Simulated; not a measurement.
# Ca4Bi4Cd4, r2SCAN: a self-consistent calculation at fixed positions

Program: an electronic-structure code (development build), plane waves with its own PAW datasets. The cell is a known structure type with other elements put in, at an estimated volume. It was generated, and needn't be a real material.

## Input

Lengths are in Å, energies in eV and positions fractional. Keys for the starting density, mixing and convergence are left out.

```yaml
crystal:
  lattice:
    - [8.037619, 0.0, 0.0]
    - [0.0, 4.786283, 0.0]
    - [0.0, 0.0, 8.751912]
  atoms:
    - { symbol: Ca, position: [0.0173, 0.25, 0.6967] }
    - { symbol: Ca, position: [0.4827, 0.75, 0.1967] }
    - { symbol: Ca, position: [0.5173, 0.25, 0.8033] }
    - { symbol: Ca, position: [0.9827, 0.75, 0.3033] }
    - { symbol: Bi, position: [0.2592, 0.25, 0.3887] }
    - { symbol: Bi, position: [0.2408, 0.75, 0.8887] }
    - { symbol: Bi, position: [0.7592, 0.25, 0.1113] }
    - { symbol: Bi, position: [0.7408, 0.75, 0.6113] }
    - { symbol: Cd, position: [0.144, 0.25, 0.0661] }
    - { symbol: Cd, position: [0.356, 0.75, 0.5661] }
    - { symbol: Cd, position: [0.644, 0.25, 0.4339] }
    - { symbol: Cd, position: [0.856, 0.75, 0.9339] }
kpoints:
  mp_grid: { grid: [3, 4, 2], shift: [0.0, 0.0, 0.0] }
magnetization:
  spin_polarized: false
scf:
  occupations: { method: fermi_dirac }
  lower_state_search: "off"
hamiltonian:
  pseudopotentials: { kind: paw }
  xc: r2scan
basis:
  ecutwfc: 500
```

## Result

- Free energy: -90009.3714 eV per cell, -7500.7809 eV per atom (its zero depends on the PAW datasets)
- Energy extrapolated to zero smearing: -90009.2716 eV per cell
- Valence electrons: 180
- k-points at the start of the run: 12
- Spin: not polarised

Electrons near each atom are the smooth valence density's integral over a sphere (radii in Å: Ca 1.40, Bi 1.40, Cd 1.40). The spheres may overlap, only waves up to 11 Å⁻¹ are summed, and the values aren't ionic charges.

| Atom | Electrons |
|---|---|
| Ca 1 | 8.37 |
| Ca 2 | 8.37 |
| Ca 3 | 8.37 |
| Ca 4 | 8.37 |
| Bi 5 | 13.00 |
| Bi 6 | 13.00 |
| Bi 7 | 13.00 |
| Bi 8 | 13.00 |
| Cd 9 | 18.79 |
| Cd 10 | 18.79 |
| Cd 11 | 18.79 |
| Cd 12 | 18.79 |

Long-wave Fourier components of the smooth valence density, as its integral over the cell times exp(-iG·r), in electrons:

| h k l | d, Å | Re | Im |
|---|---|---|---|
| 1 0 1 | 5.920 | 31.8 | 0.00 |
| 1 0 -1 | 5.920 | 31.8 | 0.00 |
| 0 0 2 | 4.376 | 29.0 | 0.00 |
| 0 1 1 | 4.199 | -26.8 | 0.00 |
| 0 1 -1 | 4.199 | 26.8 | 0.00 |
| 2 0 0 | 4.019 | -29.3 | 0.00 |
| 1 0 2 | 3.843 | 1.44 | 0.00 |
| 1 0 -2 | 3.843 | -1.44 | 0.00 |
| 1 1 1 | 3.722 | -13.2 | 0.00 |
| 1 1 -1 | 3.722 | -13.2 | 0.00 |
| 1 -1 1 | 3.722 | 13.2 | 0.00 |
| 1 -1 -1 | 3.722 | 13.2 | 0.00 |
| 2 0 1 | 3.652 | -15.7 | 0.00 |
| 2 0 -1 | 3.652 | 15.7 | 0.00 |

This state isn't known to be the ground state.
